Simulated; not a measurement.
# NdSn3, a composed functional: a self-consistent calculation at fixed positions

Program: an electronic-structure code (development build), plane waves with its own PAW datasets. The cell is strained, with displaced atoms. It was generated, and needn't be a real material.

## Input

Lengths are in Å, energies in eV and positions fractional. Keys for the starting density, mixing and convergence are left out.

```yaml
crystal:
  lattice:
    - [4.558956, -0.011512, -0.000175]
    - [-0.011512, 4.520895, -0.025623]
    - [-0.000175, -0.025623, 4.548073]
  atoms:
    - { symbol: Nd, position: [0.037307, 0.045786, 0.034157] }
    - { symbol: Sn, position: [0.934175, 0.458453, 0.478482] }
    - { symbol: Sn, position: [0.530243, 0.969159, 0.55561] }
    - { symbol: Sn, position: [0.659966, 0.539731, 0.99513] }
kpoints:
  mp_grid: { grid: [4, 4, 4], shift: [0.5, 0.0, 0.5] }
magnetization:
  spin_polarized: false
scf:
  occupations: { method: fermi_dirac }
  lower_state_search: "off"
hamiltonian:
  pseudopotentials: { kind: paw }
  xc: { exchange: { slater: 0.64, pbe: 0.36 }, correlation: lyp }
basis:
  ecutwfc: 420
```

## Result

- Free energy: -24833.6616 eV per cell, -6208.4154 eV per atom (its zero depends on the PAW datasets)
- Energy extrapolated to zero smearing: -24833.4004 eV per cell
- Valence electrons: 56
- k-points at the start of the run: 32
- Spin: not polarised

Electrons near each atom are the smooth valence density's integral over a sphere (radii in Å: Nd 1.40, Sn 1.40). The spheres may overlap, only waves up to 11 Å⁻¹ are summed, and the values aren't ionic charges.

| Atom | Electrons |
|---|---|
| Nd 1 | 11.80 |
| Sn 2 | 12.62 |
| Sn 3 | 12.40 |
| Sn 4 | 12.65 |

Long-wave Fourier components of the smooth valence density, as the integral over the cell of the density times exp(-iG·r), in electrons:

| h k l | d, Å | Re | Im |
|---|---|---|---|
| 1 0 0 | 4.559 | 3.01 | 13.2 |
| 0 0 1 | 4.548 | -0.48 | 0.46 |
| 0 1 0 | 4.521 | -0.94 | -0.85 |
| 0 1 -1 | 3.224 | -0.06 | -1.53 |
| 1 0 -1 | 3.220 | 2.88 | 6.43 |
| 1 0 1 | 3.220 | 1.57 | -4.80 |
| 1 -1 0 | 3.218 | -3.20 | -3.53 |
| 1 1 0 | 3.202 | -6.54 | -17.1 |
| 0 1 1 | 3.188 | -2.85 | 3.12 |
| 1 -1 1 | 2.637 | 23.1 | -8.41 |
| 1 1 -1 | 2.628 | 20.1 | -2.33 |
| 1 -1 -1 | 2.617 | 24.5 | -3.75 |
| 1 1 1 | 2.608 | 18.0 | -7.54 |
| 2 0 0 | 2.280 | 10.9 | -5.09 |

This state isn't known to be the ground state. Spin polarisation was switched off, and a magnetic state may lie much lower.
